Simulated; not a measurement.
# Gd3Au3In3, a composed functional: a self-consistent calculation at fixed positions

Program: an electronic-structure code (development build), plane waves with its own PAW datasets. The cell matches entry 1522703 of the Crystallography Open Database, at 1.008 times its volume per atom.

## Input

Lengths are in Å, energies in eV and positions fractional. Keys for the starting density, mixing and convergence are left out.

```yaml
crystal:
  lattice:
    - [7.71744517, 0.0, 0.0]
    - [-3.85872258, 6.6835, 0.0]
    - [0.0, 0.0, 3.98804844]
  atoms:
    - { symbol: Gd, position: [0.59365, 0.0, 0.0] }
    - { symbol: Gd, position: [0.40635, 0.40635, 0.0] }
    - { symbol: Gd, position: [0.0, 0.59365, 0.0] }
    - { symbol: Au, position: [0.0, 0.0, 0.0] }
    - { symbol: In, position: [0.2589, 0.0, 0.5] }
    - { symbol: In, position: [0.7411, 0.7411, 0.5] }
    - { symbol: In, position: [0.0, 0.2589, 0.5] }
    - { symbol: Au, position: [0.3333, 0.6667, 0.5] }
    - { symbol: Au, position: [0.6667, 0.3333, 0.5] }
kpoints:
  mp_grid: { grid: [3, 3, 5], shift: [0.0, 0.0, 0.5] }
magnetization:
  spin_polarized: false
scf:
  occupations: { method: fermi_dirac }
  lower_state_search: "off"
hamiltonian:
  pseudopotentials: { kind: paw }
  xc:
    exchange: { pbe: { weight: 1.0, kappa: 1.001, mu: 0.1868 } }
    correlation: pbe
basis:
  ecutwfc: 420
```

## Result

- Free energy: -83896.7304 eV per cell, -9321.8589 eV per atom (its zero depends on the PAW datasets)
- Energy extrapolated to zero smearing: -83895.4236 eV per cell
- Valence electrons: 150
- k-points at the start of the run: 12
- Spin: not polarised

Electrons near each atom are the smooth valence density's integral over a sphere (radii in Å: Gd 1.40, Au 1.40, In 1.40). The spheres may overlap, only waves up to 11 Å⁻¹ are summed, and the values aren't ionic charges.

| Atom | Electrons |
|---|---|
| Gd 1 | 15.86 |
| Gd 2 | 15.86 |
| Gd 3 | 15.86 |
| Au 4 | 17.98 |
| In 5 | 11.56 |
| In 6 | 11.56 |
| In 7 | 11.56 |
| Au 8 | 17.94 |
| Au 9 | 17.94 |

Long-wave Fourier components of the smooth valence density, as its integral over the cell times exp(-iG·r), in electrons:

| h k l | d, Å | Re | Im |
|---|---|---|---|
| 1 -1 0 | 6.684 | -0.34 | 0.00 |
| 0 1 0 | 6.684 | -0.32 | 0.00 |
| 1 0 0 | 6.684 | -0.32 | 0.00 |
| 0 0 1 | 3.988 | -3.66 | 0.00 |
| 1 -2 0 | 3.859 | 15.9 | 6.42 |
| 2 -1 0 | 3.859 | 15.9 | -6.42 |
| 1 1 0 | 3.859 | 15.9 | 6.42 |
| 1 -1 1 | 3.425 | 10.9 | 0.00 |
| 1 -1 -1 | 3.425 | 10.9 | 0.00 |
| 0 1 1 | 3.425 | 10.8 | 0.00 |
| 0 1 -1 | 3.425 | 10.8 | 0.00 |
| 1 0 1 | 3.425 | 10.8 | 0.00 |
| 1 0 -1 | 3.425 | 10.8 | 0.00 |
| 2 -2 0 | 3.342 | 12.1 | 0.00 |

This state isn't known to be the ground state.
